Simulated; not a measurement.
# Al7PbOs4, r2SCAN: a self-consistent calculation at fixed positions

Program: an electronic-structure code (development build), plane waves with its own PAW datasets. The cell is a crystal's, with a point defect. It was generated, and needn't be a real material.

## Input

Lengths are in Å, energies in eV and positions fractional. Keys for the starting density, mixing and convergence are left out.

```yaml
crystal:
  lattice:
    - [5.351514, -0.068357, -0.199347]
    - [-0.068357, 5.568588, -0.022336]
    - [-0.199347, -0.022336, 5.52549]
  atoms:
    - { symbol: Al, position: [0.372038, 0.377609, 0.366904] }
    - { symbol: Al, position: [0.124339, 0.612421, 0.879216] }
    - { symbol: Al, position: [0.886151, 0.13552, 0.62611] }
    - { symbol: Pb, position: [0.612106, 0.877281, 0.129163] }
    - { symbol: Al, position: [0.625965, 0.614546, 0.62211] }
    - { symbol: Al, position: [0.880552, 0.383584, 0.125222] }
    - { symbol: Al, position: [0.117384, 0.886249, 0.386914] }
    - { symbol: Al, position: [0.379613, 0.111241, 0.883878] }
    - { symbol: Os, position: [0.006741, 0.999536, 0.996315] }
    - { symbol: Os, position: [0.503165, 0.99438, 0.48691] }
    - { symbol: Os, position: [0.501519, 0.498597, 0.000982] }
    - { symbol: Os, position: [0.987026, 0.502795, 0.501192] }
kpoints:
  mp_grid: { grid: [4, 3, 3], shift: [0.5, 0.0, 0.0] }
magnetization:
  spin_polarized: false
scf:
  occupations: { method: fermi_dirac }
  lower_state_search: "off"
hamiltonian:
  pseudopotentials: { kind: paw }
  xc: r2scan
basis:
  ecutwfc: 500
```

## Result

- Free energy: -61274.2148 eV per cell, -5106.1846 eV per atom (its zero depends on the PAW datasets)
- Energy extrapolated to zero smearing: -61274.1710 eV per cell
- Valence electrons: 99
- k-points at the start of the run: 18
- Spin: not polarised

Electrons near each atom are the smooth valence density's integral over a sphere (radii in Å: Al 1.40, Pb 1.40, Os 1.40). The spheres may overlap, only waves up to 11 Å⁻¹ are summed, and the values aren't ionic charges.

| Atom | Electrons |
|---|---|
| Al 1 | 2.92 |
| Al 2 | 3.20 |
| Al 3 | 3.24 |
| Pb 4 | 13.26 |
| Al 5 | 3.11 |
| Al 6 | 3.23 |
| Al 7 | 3.20 |
| Al 8 | 3.27 |
| Os 9 | 15.85 |
| Os 10 | 16.03 |
| Os 11 | 16.04 |
| Os 12 | 15.86 |

Long-wave Fourier components of the smooth valence density, as its integral over the cell times exp(-iG·r), in electrons:

| h k l | d, Å | Re | Im |
|---|---|---|---|
| 0 1 0 | 5.567 | 6.58 | 6.99 |
| 0 0 1 | 5.514 | 6.53 | -7.69 |
| 1 0 0 | 5.340 | -7.07 | 6.75 |
| 1 0 -1 | 3.985 | -8.44 | -4.12 |
| 0 1 -1 | 3.936 | -0.14 | 8.28 |
| 1 -1 0 | 3.904 | -0.85 | 6.93 |
| 0 1 1 | 3.899 | 8.23 | -1.70 |
| 1 1 0 | 3.805 | -8.19 | -2.26 |
| 1 0 1 | 3.703 | -0.65 | 7.82 |
| 1 -1 -1 | 3.259 | 32.1 | 3.52 |
| 1 1 -1 | 3.222 | 32.9 | -6.16 |
| 1 -1 1 | 3.118 | 41.4 | 6.04 |
| 1 1 1 | 3.049 | 30.9 | 6.18 |
| 0 2 0 | 2.784 | 34.6 | 7.03 |

This state isn't known to be the ground state.
